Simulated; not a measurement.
# B2Na2P4K4, PBE: a self-consistent calculation at fixed positions

Program: an electronic-structure code (development build), plane waves with its own PAW datasets. The cell is strained, with displaced atoms. It was generated, and needn't be a real material.

## Input

Lengths are in Å, energies in eV and positions fractional. Keys for the starting density, mixing and convergence are left out.

```yaml
crystal:
  lattice:
    - [-0.017141, 5.034456, -0.009375]
    - [6.353769, -2.538747, -0.026776]
    - [-0.02104, 2.536881, -10.452344]
  atoms:
    - { symbol: B, position: [0.508433, 0.983248, 0.994644] }
    - { symbol: Na, position: [0.341918, 0.461455, 0.854022] }
    - { symbol: Na, position: [0.690042, 0.547482, 0.132614] }
    - { symbol: P, position: [0.454539, 0.292223, 0.374736] }
    - { symbol: P, position: [0.567286, 0.704424, 0.601326] }
    - { symbol: K, position: [0.997296, 0.865488, 0.821466] }
    - { symbol: K, position: [0.94741, 0.147334, 0.186126] }
    - { symbol: B, position: [0.497171, 0.494793, 0.506602] }
    - { symbol: P, position: [0.338074, 0.762755, 0.092189] }
    - { symbol: P, position: [0.679088, 0.232852, 0.91035] }
    - { symbol: K, position: [0.204367, 0.754685, 0.411185] }
    - { symbol: K, position: [0.832801, 0.244347, 0.572357] }
kpoints:
  mp_grid: { grid: [4, 3, 2], shift: [0.0, 0.0, 0.5] }
magnetization:
  spin_polarized: false
scf:
  occupations: { method: fermi_dirac }
  lower_state_search: "off"
hamiltonian:
  pseudopotentials: { kind: paw }
  xc: pbe
basis:
  ecutwfc: 420
```

## Result

- Free energy: -12462.8471 eV per cell, -1038.5706 eV per atom (its zero depends on the PAW datasets)
- Energy extrapolated to zero smearing: -12462.8470 eV per cell
- Valence electrons: 80
- k-points at the start of the run: 12
- Spin: not polarised

Electrons near each atom are the smooth valence density's integral over a sphere (radii in Å: B 1.15, Na 1.40, P 1.39, K 1.40). The spheres may overlap, only waves up to 11 Å⁻¹ are summed, and the values aren't ionic charges.

| Atom | Electrons |
|---|---|
| B 1 | 3.08 |
| Na 2 | 8.24 |
| Na 3 | 8.27 |
| P 4 | 4.57 |
| P 5 | 4.84 |
| K 6 | 7.82 |
| K 7 | 7.83 |
| B 8 | 3.12 |
| P 9 | 4.76 |
| P 10 | 4.65 |
| K 11 | 7.85 |
| K 12 | 7.85 |

Long-wave Fourier components of the smooth valence density, as its integral over the cell times exp(-iG·r), in electrons:

| h k l | d, Å | Re | Im |
|---|---|---|---|
| 0 0 1 | 10.447 | 4.09 | -0.89 |
| 0 1 0 | 6.345 | -7.19 | 0.12 |
| 0 1 1 | 5.432 | -0.15 | 0.76 |
| 0 1 -1 | 5.414 | 1.21 | 0.87 |
| 0 0 2 | 5.224 | 4.31 | 1.13 |
| 1 -1 1 | 4.579 | 4.13 | 2.75 |
| 1 -1 0 | 4.574 | 2.59 | 2.56 |
| 1 0 1 | 4.561 | -0.12 | 1.82 |
| 1 0 0 | 4.552 | -2.73 | 3.05 |
| 0 1 2 | 4.040 | -5.21 | 1.71 |
| 0 1 -2 | 4.025 | 0.30 | -0.41 |
| 1 -1 2 | 3.894 | -4.95 | 0.86 |
| 1 0 2 | 3.887 | 11.4 | -0.63 |
| 1 -1 -1 | 3.887 | 10.9 | -4.79 |

This state isn't known to be the ground state.
